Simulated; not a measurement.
# Pt, PBE: a self-consistent calculation at fixed positions

Program: an electronic-structure code (development build), plane waves with its own PAW datasets. The system is an isolated atom, molecule or cluster in a periodic box.

## Input

Lengths are in Å, energies in eV and positions fractional. Keys for the starting density, mixing and convergence are left out.

```yaml
crystal:
  lattice:
    - [9.099631, 0.0, 0.0]
    - [0.0, 9.060258, 0.0]
    - [0.0, 0.0, 9.169907]
  atoms:
    - { symbol: Pt, position: [0.65867, 0.791469, 0.497284] }
kpoints:
  mp_grid: { grid: [1, 1, 1], shift: [0.0, 0.0, 0.0] }
magnetization:
  spin_polarized: false
scf:
  occupations: { method: fermi_dirac, width: 0.0151 }
  lower_state_search: "off"
hamiltonian:
  pseudopotentials: { kind: paw }
  xc: pbe
basis:
  ecutwfc: 420
```

## Result

- Free energy: -12517.0899 eV per cell, -12517.0899 eV per atom (its zero depends on the PAW datasets)
- Energy extrapolated to zero smearing: -12517.0650 eV per cell
- Valence electrons: 18
- k-points at the start of the run: 1
- Spin: not polarised

Electrons near each atom are the smooth valence density's integral over a sphere (radii in Å: Pt 1.40). The spheres may overlap, only waves up to 11 Å⁻¹ are summed, and the values aren't ionic charges.

| Atom | Electrons |
|---|---|
| Pt 1 | 16.53 |

Long-wave Fourier components of the smooth valence density, as its integral over the cell times exp(-iG·r), in electrons:

| h k l | d, Å | Re | Im |
|---|---|---|---|
| 0 0 1 | 9.170 | -17.0 | -0.29 |
| 1 0 0 | 9.100 | -9.19 | 14.2 |
| 0 1 0 | 9.060 | 4.36 | 16.3 |
| 1 0 1 | 6.459 | 8.90 | -13.3 |
| 1 0 -1 | 6.459 | 8.45 | -13.6 |
| 0 1 1 | 6.445 | -3.85 | -15.5 |
| 0 1 -1 | 6.445 | -4.38 | -15.4 |
| 1 1 0 | 6.420 | -15.2 | -4.92 |
| 1 -1 0 | 6.420 | 10.7 | 11.8 |
| 1 1 1 | 5.259 | 14.3 | 4.89 |
| 1 1 -1 | 5.259 | 14.4 | 4.40 |
| 1 -1 1 | 5.259 | -9.94 | -11.3 |
| 1 -1 -1 | 5.259 | -10.3 | -11.0 |
| 0 0 2 | 4.585 | 14.3 | 0.49 |

This state isn't known to be the ground state.
